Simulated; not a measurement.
# ReWO6Sr2, r2SCANh: a self-consistent calculation at fixed positions

Program: an electronic-structure code (development build), plane waves with its own PAW datasets. The cell is a known structure type with other elements put in, at an estimated volume. It was generated, and needn't be a real material.

## Input

Lengths are in Å, energies in eV and positions fractional. Keys for the starting density, mixing and convergence are left out.

```yaml
crystal:
  lattice:
    - [0.0, 3.938311, 3.938311]
    - [3.938311, 0.0, 3.938311]
    - [3.938311, 3.938311, 0.0]
  atoms:
    - { symbol: Re, position: [0.5, 0.5, 0.5] }
    - { symbol: W, position: [0.0, 0.0, 0.0] }
    - { symbol: O, position: [0.725, 0.275, 0.275] }
    - { symbol: O, position: [0.275, 0.725, 0.275] }
    - { symbol: O, position: [0.275, 0.725, 0.725] }
    - { symbol: O, position: [0.725, 0.275, 0.725] }
    - { symbol: O, position: [0.275, 0.275, 0.725] }
    - { symbol: O, position: [0.725, 0.725, 0.275] }
    - { symbol: Sr, position: [0.25, 0.25, 0.25] }
    - { symbol: Sr, position: [0.75, 0.75, 0.75] }
kpoints:
  mp_grid: { grid: [2, 2, 2], shift: [0, 0, 0] }
magnetization:
  spin_polarized: false
scf:
  occupations: { method: fermi_dirac, width: 0.0904 }
hamiltonian:
  pseudopotentials: { kind: paw }
  xc: r2scanh
total_charge: -1
basis:
  ecutwfc: 500
```

## Result

The hybrid ran on the mesh above. Its free energy and density were then corrected to a 4×4×4 mesh, by adding the change that an r2SCAN run showed between the two meshes.

- Free energy: -31782.7893 eV per cell, -3178.2789 eV per atom (its zero depends on the PAW datasets)
- Valence electrons: 86
- k-points at the start of the run: 3
- Spin: not polarised

Electrons near each atom are the smooth valence density's integral over a sphere (radii in Å: Re 1.40, W 1.40, O 0.95, Sr 1.40). The spheres may overlap, only waves up to 11 Å⁻¹ are summed, and the values aren't ionic charges.

| Atom | Electrons |
|---|---|
| Re 1 | 16.92 |
| W 2 | 12.68 |
| O 3 | 5.96 |
| O 4 | 5.96 |
| O 5 | 5.96 |
| O 6 | 5.96 |
| O 7 | 5.96 |
| O 8 | 5.96 |
| Sr 9 | 8.10 |
| Sr 10 | 8.10 |

Long-wave Fourier components of the smooth valence density, as its integral over the cell times exp(-iG·r), in electrons:

| h k l | d, Å | Re | Im |
|---|---|---|---|
| 0 0 1 | 4.548 | -5.77 | 0.00 |
| 0 1 0 | 4.548 | -5.77 | 0.00 |
| 1 0 0 | 4.548 | -5.77 | 0.00 |
| 1 1 1 | 4.548 | -5.77 | 0.00 |
| 0 1 1 | 3.938 | 18.4 | 0.00 |
| 1 0 1 | 3.938 | 18.4 | 0.00 |
| 1 1 0 | 3.938 | 18.4 | 0.00 |
| 0 1 -1 | 2.785 | 14.9 | 0.00 |
| 1 0 -1 | 2.785 | 14.9 | 0.00 |
| 1 1 2 | 2.785 | 14.9 | 0.00 |
| 1 2 1 | 2.785 | 14.9 | 0.00 |
| 1 -1 0 | 2.785 | 14.9 | 0.00 |
| 2 1 1 | 2.785 | 14.9 | 0.00 |
| 0 1 2 | 2.375 | 0.35 | 0.00 |

This state isn't known to be the ground state.
